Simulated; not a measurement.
# Ir2Ni4F2, r2SCAN with spin-orbit coupling: a self-consistent calculation at fixed positions

Program: an electronic-structure code (development build), plane waves with its own PAW datasets. The cell is a known structure type with other elements put in, at an estimated volume. It was generated, and needn't be a real material.

## Input

Lengths are in Å, energies in eV and positions fractional. Keys for the starting density, mixing and convergence are left out.

```yaml
crystal:
  lattice:
    - [0.0, 4.002352, 0.0]
    - [4.002352, 0.0, 0.0]
    - [2.001176, 2.001176, -4.800719]
  atoms:
    - { symbol: Ir, position: [0.5, 0.5, 0.0], spin: 1, spin_axis: [-0.06252, -0.63384, -0.77093] }
    - { symbol: Ir, position: [0.25, 0.75, 0.5], spin: 1, spin_axis: [-0.06252, -0.63384, -0.77093] }
    - { symbol: Ni, position: [0.1595, 0.1595, 0.681], spin: 2, spin_axis: [-0.06252, -0.63384, -0.77093] }
    - { symbol: Ni, position: [0.9095, 0.4095, 0.181], spin: 2, spin_axis: [-0.06252, -0.63384, -0.77093] }
    - { symbol: Ni, position: [0.5905, 0.0905, 0.819], spin: 2, spin_axis: [-0.06252, -0.63384, -0.77093] }
    - { symbol: Ni, position: [0.8405, 0.8405, 0.319], spin: 2, spin_axis: [-0.06252, -0.63384, -0.77093] }
    - { symbol: F, position: [0.0, 0.0, 0.0] }
    - { symbol: F, position: [0.75, 0.25, 0.5] }
kpoints:
  mp_grid: { grid: [5, 5, 4], shift: [0.0, 0.0, 0.5] }
magnetization:
  noncollinear: true
  spin_orbit: true
scf:
  occupations: { method: gaussian, width: 0.0385 }
hamiltonian:
  pseudopotentials: { kind: paw_fr }
  xc: r2scan
basis:
  ecutwfc: 500
```

## Result

- Free energy: -48820.4671 eV per cell, -6102.5584 eV per atom (its zero depends on the PAW datasets)
- Energy extrapolated to zero smearing: -48820.4646 eV per cell
- Valence electrons: 120
- k-points at the start of the run: 50
- Spin: spinor wavefunctions
- Total spin moment of the cell: about (-0.1, -0.5, -0.6) μB

Electrons near each atom are the smooth valence density's integral over a sphere (radii in Å: Ir 1.40, Ni 1.38, F 0.96). The spheres may overlap, only waves up to 11 Å⁻¹ are summed, and the values aren't ionic charges. The spin moments are the program's own, under a smooth weight round each atom that overlaps its neighbours', so an atom can show some of a neighbour's spin and they needn't add up to the total.

| Atom | Electrons | Spin moment (x, y, z), μB |
|---|---|---|
| Ir 1 | 16.66 | -0.01, -0.09, -0.11 |
| Ir 2 | 16.66 | -0.01, -0.09, -0.11 |
| Ni 3 | 20.34 | 0.03, 0.27, 0.33 |
| Ni 4 | 20.34 | -0.04, -0.43, -0.52 |
| Ni 5 | 20.34 | 0.03, 0.27, 0.33 |
| Ni 6 | 20.34 | -0.04, -0.43, -0.52 |
| F 7 | 7.41 | 0.00, -0.03, -0.04 |
| F 8 | 7.41 | 0.00, -0.03, -0.04 |

Long-wave Fourier components of the smooth valence density, as its integral over the cell times exp(-iG·r), in electrons:

| h k l | d, Å | Re | Im |
|---|---|---|---|
| 0 1 0 | 3.694 | 9.85 | -9.85 |
| 0 1 1 | 3.694 | 9.85 | 9.85 |
| 1 0 0 | 3.694 | 9.85 | 9.85 |
| 1 0 1 | 3.694 | 9.85 | -9.85 |
| 0 1 2 | 2.500 | -27.8 | 27.8 |
| 0 1 -1 | 2.500 | -27.8 | -27.8 |
| 1 0 2 | 2.500 | -27.8 | -27.8 |
| 1 0 -1 | 2.500 | -27.8 | 27.8 |
| 1 1 0 | 2.438 | 4.73 | 0.00 |
| 1 1 2 | 2.438 | 4.73 | 0.00 |
| 1 -1 1 | 2.438 | 4.73 | 0.00 |
| 1 -1 -1 | 2.438 | 4.73 | 0.00 |
| 0 0 2 | 2.400 | -6.52 | 0.00 |
| 0 2 1 | 2.001 | 61.3 | 0.00 |

This state isn't known to be the ground state.
